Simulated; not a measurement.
# Ca2ZnTe4, r2SCAN: a self-consistent calculation at fixed positions

Program: an electronic-structure code (development build), plane waves with its own PAW datasets. The cell is a known structure type with other elements put in, at an estimated volume. It was generated, and needn't be a real material.

## Input

Lengths are in Å, energies in eV and positions fractional. Keys for the starting density, mixing and convergence are left out.

```yaml
crystal:
  lattice:
    - [0.0, 6.196153, 0.0]
    - [6.196153, 0.0, 0.0]
    - [3.098076, 3.098076, -6.310315]
  atoms:
    - { symbol: Ca, position: [0.5, 0.5, 0.0] }
    - { symbol: Zn, position: [0.0, 0.0, 0.0] }
    - { symbol: Ca, position: [0.75, 0.25, 0.5] }
    - { symbol: Te, position: [0.375, 0.375, 0.75] }
    - { symbol: Te, position: [0.625, 0.125, 0.25] }
    - { symbol: Te, position: [0.875, 0.875, 0.75] }
    - { symbol: Te, position: [0.125, 0.625, 0.25] }
kpoints:
  mp_grid: { grid: [3, 3, 3], shift: [0.0, 0.0, 0.0] }
magnetization:
  spin_polarized: false
scf:
  occupations: { method: fermi_dirac, width: 0.0761 }
  lower_state_search: "off"
hamiltonian:
  pseudopotentials: { kind: paw }
  xc: r2scan
basis:
  ecutwfc: 500
```

## Result

- Free energy: -34950.6842 eV per cell, -4992.9549 eV per atom (its zero depends on the PAW datasets)
- Energy extrapolated to zero smearing: -34950.5865 eV per cell
- Valence electrons: 96
- k-points at the start of the run: 6
- Spin: not polarised

Electrons near each atom are the smooth valence density's integral over a sphere (radii in Å: Ca 1.40, Zn 1.40, Te 1.40). The spheres may overlap, only waves up to 11 Å⁻¹ are summed, and the values aren't ionic charges.

| Atom | Electrons |
|---|---|
| Ca 1 | 8.80 |
| Zn 2 | 11.11 |
| Ca 3 | 8.79 |
| Te 4 | 14.23 |
| Te 5 | 14.23 |
| Te 6 | 14.23 |
| Te 7 | 14.23 |

Long-wave Fourier components of the smooth valence density, as its integral over the cell times exp(-iG·r), in electrons:

| h k l | d, Å | Re | Im |
|---|---|---|---|
| 0 0 1 | 6.310 | 10.8 | 0.00 |
| 0 1 0 | 5.562 | 2.50 | -8.03 |
| 0 1 1 | 5.562 | 2.50 | 8.03 |
| 1 0 0 | 5.562 | 2.50 | 8.03 |
| 1 0 1 | 5.562 | 2.50 | -8.03 |
| 1 -1 0 | 4.381 | 9.83 | 0.00 |
| 1 1 1 | 4.381 | 9.83 | 0.00 |
| 1 -1 -1 | 3.599 | 22.0 | -43.5 |
| 1 1 0 | 3.599 | 22.0 | 43.5 |
| 1 1 2 | 3.599 | 22.0 | -43.5 |
| 1 -1 1 | 3.599 | 22.0 | 43.5 |
| 0 1 2 | 3.481 | 2.66 | -6.31 |
| 0 1 -1 | 3.481 | 2.66 | 6.31 |
| 1 0 2 | 3.481 | 2.66 | 6.31 |

This state isn't known to be the ground state.
